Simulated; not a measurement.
# Sc5Pd4Si6, r2SCAN: a self-consistent calculation at fixed positions

Program: an electronic-structure code (development build), plane waves with its own PAW datasets. The cell is strained, with displaced atoms. It was generated, and needn't be a real material.

## Input

Lengths are in Å, energies in eV and positions fractional. Keys for the starting density, mixing and convergence are left out.

```yaml
crystal:
  lattice:
    - [-1.95953, 4.623179, 6.539023]
    - [3.903228, 0.021776, -0.020439]
    - [2.01133, 4.49905, -6.434135]
  atoms:
    - { symbol: Sc, position: [0.015968, 0.019365, 0.003157] }
    - { symbol: Sc, position: [0.25037, 0.263942, 0.721796] }
    - { symbol: Sc, position: [0.714892, 0.733236, 0.256543] }
    - { symbol: Sc, position: [0.682957, 0.502877, 0.689835] }
    - { symbol: Sc, position: [0.32711, 0.52141, 0.337703] }
    - { symbol: Pd, position: [0.426689, 0.144549, 0.1043] }
    - { symbol: Pd, position: [0.904483, 0.14106, 0.590752] }
    - { symbol: Pd, position: [0.563169, 0.808134, 0.911254] }
    - { symbol: Pd, position: [0.104541, 0.864555, 0.427162] }
    - { symbol: Si, position: [0.745472, 0.367343, 0.010915] }
    - { symbol: Si, position: [0.974595, 0.350704, 0.276563] }
    - { symbol: Si, position: [0.261901, 0.633171, 0.963791] }
    - { symbol: Si, position: [0.022417, 0.641197, 0.719493] }
    - { symbol: Si, position: [0.406542, 0.901369, 0.582195] }
    - { symbol: Si, position: [0.587181, 0.065013, 0.413584] }
kpoints:
  mp_grid: { grid: [3, 5, 3], shift: [0.0, 0.5, 0.5] }
magnetization:
  spin_polarized: false
scf:
  occupations: { method: fermi_dirac }
  lower_state_search: "off"
hamiltonian:
  pseudopotentials: { kind: paw }
  xc: r2scan
basis:
  ecutwfc: 500
```

## Result

- Free energy: -42493.1852 eV per cell, -2832.8790 eV per atom (its zero depends on the PAW datasets)
- Energy extrapolated to zero smearing: -42493.1245 eV per cell
- Valence electrons: 151
- k-points at the start of the run: 23
- Spin: not polarised

Electrons near each atom are the smooth valence density's integral over a sphere (radii in Å: Sc 1.40, Pd 1.40, Si 1.40). The spheres may overlap, only waves up to 11 Å⁻¹ are summed, and the values aren't ionic charges.

| Atom | Electrons |
|---|---|
| Sc 1 | 9.48 |
| Sc 2 | 9.86 |
| Sc 3 | 9.75 |
| Sc 4 | 9.78 |
| Sc 5 | 9.77 |
| Pd 6 | 17.71 |
| Pd 7 | 17.84 |
| Pd 8 | 17.70 |
| Pd 9 | 17.83 |
| Si 10 | 3.90 |
| Si 11 | 3.93 |
| Si 12 | 3.94 |
| Si 13 | 4.22 |
| Si 14 | 3.99 |
| Si 15 | 3.97 |

Long-wave Fourier components of the smooth valence density, as its integral over the cell times exp(-iG·r), in electrons:

| h k l | d, Å | Re | Im |
|---|---|---|---|
| 1 0 0 | 7.538 | -3.79 | -2.75 |
| 0 0 1 | 7.378 | -3.09 | 1.16 |
| 1 0 -1 | 6.475 | -20.5 | -2.06 |
| 1 0 1 | 4.560 | -38.5 | 6.36 |
| 2 0 -1 | 3.937 | 9.16 | 0.03 |
| 1 0 -2 | 3.868 | 0.75 | -1.23 |
| 2 0 0 | 3.769 | 11.2 | -3.19 |
| 1 -1 -1 | 3.748 | 14.5 | -2.17 |
| 0 1 0 | 3.726 | 20.0 | 2.16 |
| 0 0 2 | 3.689 | 9.08 | -2.68 |
| 0 1 1 | 3.603 | 13.2 | -1.75 |
| 1 -1 0 | 3.573 | 18.8 | 2.50 |
| 2 0 -2 | 3.237 | -2.02 | -0.89 |
| 2 -1 -1 | 3.154 | 0.22 | -0.78 |

This state isn't known to be the ground state.
